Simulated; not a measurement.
# Ru3Zr3Si3, PBE: a self-consistent calculation at fixed positions

Program: an electronic-structure code (development build), plane waves with its own PAW datasets. The cell is strained, with displaced atoms. It was generated, and needn't be a real material.

## Input

Lengths are in Å, energies in eV and positions fractional. Keys for the starting density, mixing and convergence are left out.

```yaml
crystal:
  lattice:
    - [3.401252, 5.891782, -0.037702]
    - [-3.436632, 5.912209, 0.003572]
    - [-0.022674, -0.010825, 3.730508]
  atoms:
    - { symbol: Ru, position: [0.256457, 0.744558, 0.009919] }
    - { symbol: Ru, position: [0.749404, 0.004274, 0.011867] }
    - { symbol: Ru, position: [0.997934, 0.254226, 0.011592] }
    - { symbol: Zr, position: [0.592787, 0.396687, 0.496586] }
    - { symbol: Zr, position: [0.418494, 0.99041, 0.490246] }
    - { symbol: Zr, position: [0.002595, 0.573177, 0.494949] }
    - { symbol: Si, position: [0.015125, 0.986027, 0.494955] }
    - { symbol: Si, position: [0.341562, 0.323731, 0.005253] }
    - { symbol: Si, position: [0.668181, 0.668485, 0.977117] }
kpoints:
  mp_grid: { grid: [3, 3, 5], shift: [0.5, 0.0, 0.0] }
magnetization:
  spin_polarized: false
scf:
  occupations: { method: fermi_dirac }
  lower_state_search: "off"
hamiltonian:
  pseudopotentials: { kind: paw }
  xc: pbe
basis:
  ecutwfc: 420
```

## Result

- Free energy: -32103.0673 eV per cell, -3567.0075 eV per atom (its zero depends on the PAW datasets)
- Energy extrapolated to zero smearing: -32102.9735 eV per cell
- Valence electrons: 96
- k-points at the start of the run: 23
- Spin: not polarised

Electrons near each atom are the smooth valence density's integral over a sphere (radii in Å: Ru 1.40, Zr 1.40, Si 1.40). The spheres may overlap, only waves up to 11 Å⁻¹ are summed, and the values aren't ionic charges.

| Atom | Electrons |
|---|---|
| Ru 1 | 15.21 |
| Ru 2 | 15.21 |
| Ru 3 | 15.20 |
| Zr 4 | 10.04 |
| Zr 5 | 10.07 |
| Zr 6 | 10.04 |
| Si 7 | 3.79 |
| Si 8 | 3.73 |
| Si 9 | 3.70 |

Long-wave Fourier components of the smooth valence density, as its integral over the cell times exp(-iG·r), in electrons:

| h k l | d, Å | Re | Im |
|---|---|---|---|
| 0 1 0 | 5.932 | 6.46 | -1.17 |
| 1 1 0 | 5.902 | 6.83 | -0.26 |
| 1 0 0 | 5.901 | 6.27 | 0.44 |
| 0 0 1 | 3.730 | 13.9 | -3.13 |
| 1 2 0 | 3.419 | -12.5 | 8.24 |
| 1 -1 0 | 3.419 | -17.0 | 9.66 |
| 2 1 0 | 3.401 | -15.5 | -9.07 |
| 1 0 -1 | 3.172 | 11.7 | 0.58 |
| 0 1 1 | 3.169 | 11.1 | -0.73 |
| 1 1 -1 | 3.162 | 12.1 | 0.46 |
| 0 1 -1 | 3.147 | 11.7 | 1.14 |
| 1 1 1 | 3.145 | 12.3 | -0.32 |
| 1 0 1 | 3.134 | 11.3 | -0.57 |
| 0 2 0 | 2.966 | 1.06 | 1.17 |

This state isn't known to be the ground state.
